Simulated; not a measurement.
# Y2Hg5Si2, PBE: a self-consistent calculation at fixed positions

Program: an electronic-structure code (development build), plane waves with its own PAW datasets. The cell is a crystal's, with a point defect. It was generated, and needn't be a real material.

## Input

Lengths are in Å, energies in eV and positions fractional. Keys for the starting density, mixing and convergence are left out.

```yaml
crystal:
  lattice:
    - [9.825612, -0.144638, 0.217496]
    - [-0.072319, 5.007916, 0.041356]
    - [0.108748, 0.041356, 4.97242]
  atoms:
    - { symbol: "Y", position: [0.99093, 0.03957, 0.96673] }
    - { symbol: "Y", position: [0.498886, 0.008515, 0.988294] }
    - { symbol: Hg, position: [0.970205, 0.554756, 0.494493] }
    - { symbol: Hg, position: [0.480178, 0.545221, 0.531624] }
    - { symbol: Hg, position: [0.272623, 0.057279, 0.497062] }
    - { symbol: Hg, position: [0.730752, 0.020883, 0.543509] }
    - { symbol: Hg, position: [0.274272, 0.449049, 0.019147] }
    - { symbol: Si, position: [0.270514, 0.547406, 0.508067] }
    - { symbol: Si, position: [0.733096, 0.46362, 0.525332] }
kpoints:
  mp_grid: { grid: [2, 4, 4], shift: [0.5, 0.0, 0.0] }
magnetization:
  spin_polarized: false
scf:
  occupations: { method: fermi_dirac }
  lower_state_search: "off"
hamiltonian:
  pseudopotentials: { kind: paw }
  xc: pbe
basis:
  ecutwfc: 420
```

## Result

- Free energy: -78031.9265 eV per cell, -8670.2141 eV per atom (its zero depends on the PAW datasets)
- Energy extrapolated to zero smearing: -78031.8413 eV per cell
- Valence electrons: 130
- k-points at the start of the run: 16
- Spin: not polarised

Electrons near each atom are the smooth valence density's integral over a sphere (radii in Å: Y 1.40, Hg 1.40, Si 1.40). The spheres may overlap, only waves up to 11 Å⁻¹ are summed, and the values aren't ionic charges.

| Atom | Electrons |
|---|---|
| Y 1 | 8.60 |
| Y 2 | 8.69 |
| Hg 3 | 18.66 |
| Hg 4 | 18.98 |
| Hg 5 | 18.73 |
| Hg 6 | 18.79 |
| Hg 7 | 18.73 |
| Si 8 | 4.13 |
| Si 9 | 3.61 |

Long-wave Fourier components of the smooth valence density, as its integral over the cell times exp(-iG·r), in electrons:

| h k l | d, Å | Re | Im |
|---|---|---|---|
| 1 0 0 | 9.815 | -8.90 | -17.1 |
| 0 1 0 | 5.006 | -4.76 | -5.18 |
| 0 0 1 | 4.968 | -38.4 | 7.64 |
| 2 0 0 | 4.908 | -5.63 | 16.8 |
| 1 0 1 | 4.514 | -4.46 | -18.8 |
| 1 -1 0 | 4.514 | 6.52 | 14.1 |
| 1 1 0 | 4.407 | -8.68 | 16.4 |
| 1 0 -1 | 4.356 | 8.05 | -12.7 |
| 2 0 1 | 3.571 | 2.69 | -2.56 |
| 2 -1 0 | 3.558 | -23.7 | -28.4 |
| 0 1 1 | 3.558 | 0.99 | -3.86 |
| 0 1 -1 | 3.496 | 1.56 | -12.4 |
| 2 1 0 | 3.454 | -24.4 | 5.93 |
| 2 0 -1 | 3.417 | 0.52 | -6.06 |

This state isn't known to be the ground state.
